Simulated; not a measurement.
# Ga2LiNi, PBE: a self-consistent calculation at fixed positions

Program: an electronic-structure code (development build), plane waves with its own PAW datasets. The cell is a known structure type with other elements put in, then strained and with its atoms displaced. It was generated, and needn't be a real material.

## Input

Lengths are in Å, energies in eV and positions fractional. Keys for the starting density, mixing and convergence are left out.

```yaml
crystal:
  lattice:
    - [-0.061004, 3.012973, 3.118533]
    - [3.011372, 0.035071, 3.022458]
    - [3.08664, 2.992166, -0.040197]
  atoms:
    - { symbol: Ga, position: [0.265893, 0.254792, 0.217107] }
    - { symbol: Ga, position: [0.782748, 0.717523, 0.760013] }
    - { symbol: Li, position: [0.536653, 0.472147, 0.43464] }
    - { symbol: Ni, position: [0.016654, 0.917283, 0.974722] }
kpoints:
  mp_grid: { grid: [5, 5, 5], shift: [0.0, 0.0, 0.5] }
magnetization:
  spin_polarized: false
scf:
  occupations: { method: gaussian, width: 0.061 }
  lower_state_search: "off"
hamiltonian:
  pseudopotentials: { kind: paw }
  xc: pbe
basis:
  ecutwfc: 420
```

## Result

- Free energy: -13611.4053 eV per cell, -3402.8513 eV per atom (its zero depends on the PAW datasets)
- Energy extrapolated to zero smearing: -13611.4043 eV per cell
- Valence electrons: 47
- k-points at the start of the run: 63
- Spin: not polarised

Electrons near each atom are the smooth valence density's integral over a sphere (radii in Å: Ga 1.40, Li 1.40, Ni 1.38). The spheres may overlap, only waves up to 11 Å⁻¹ are summed, and the values aren't ionic charges.

| Atom | Electrons |
|---|---|
| Ga 1 | 12.08 |
| Ga 2 | 12.09 |
| Li 3 | 3.05 |
| Ni 4 | 17.69 |

Long-wave Fourier components of the smooth valence density, as its integral over the cell times exp(-iG·r), in electrons:

| h k l | d, Å | Re | Im |
|---|---|---|---|
| 1 0 0 | 3.589 | 13.7 | -1.22 |
| 0 0 1 | 3.556 | 15.3 | 1.67 |
| 1 1 1 | 3.498 | 8.94 | 7.24 |
| 0 1 0 | 3.444 | 8.31 | 6.69 |
| 1 1 0 | 3.088 | -3.80 | 6.72 |
| 0 1 1 | 3.077 | -5.86 | 6.86 |
| 1 0 1 | 2.985 | -2.30 | 2.53 |
| 1 0 -1 | 2.230 | 26.8 | -7.22 |
| 2 1 1 | 2.166 | 25.8 | 3.08 |
| 1 1 2 | 2.148 | 23.5 | 9.55 |
| 1 -1 0 | 2.137 | 24.2 | -10.4 |
| 1 2 1 | 2.133 | 20.7 | 11.8 |
| 0 1 -1 | 2.126 | 25.7 | 3.73 |
| 2 1 0 | 1.887 | 8.22 | 3.45 |

This state isn't known to be the ground state.
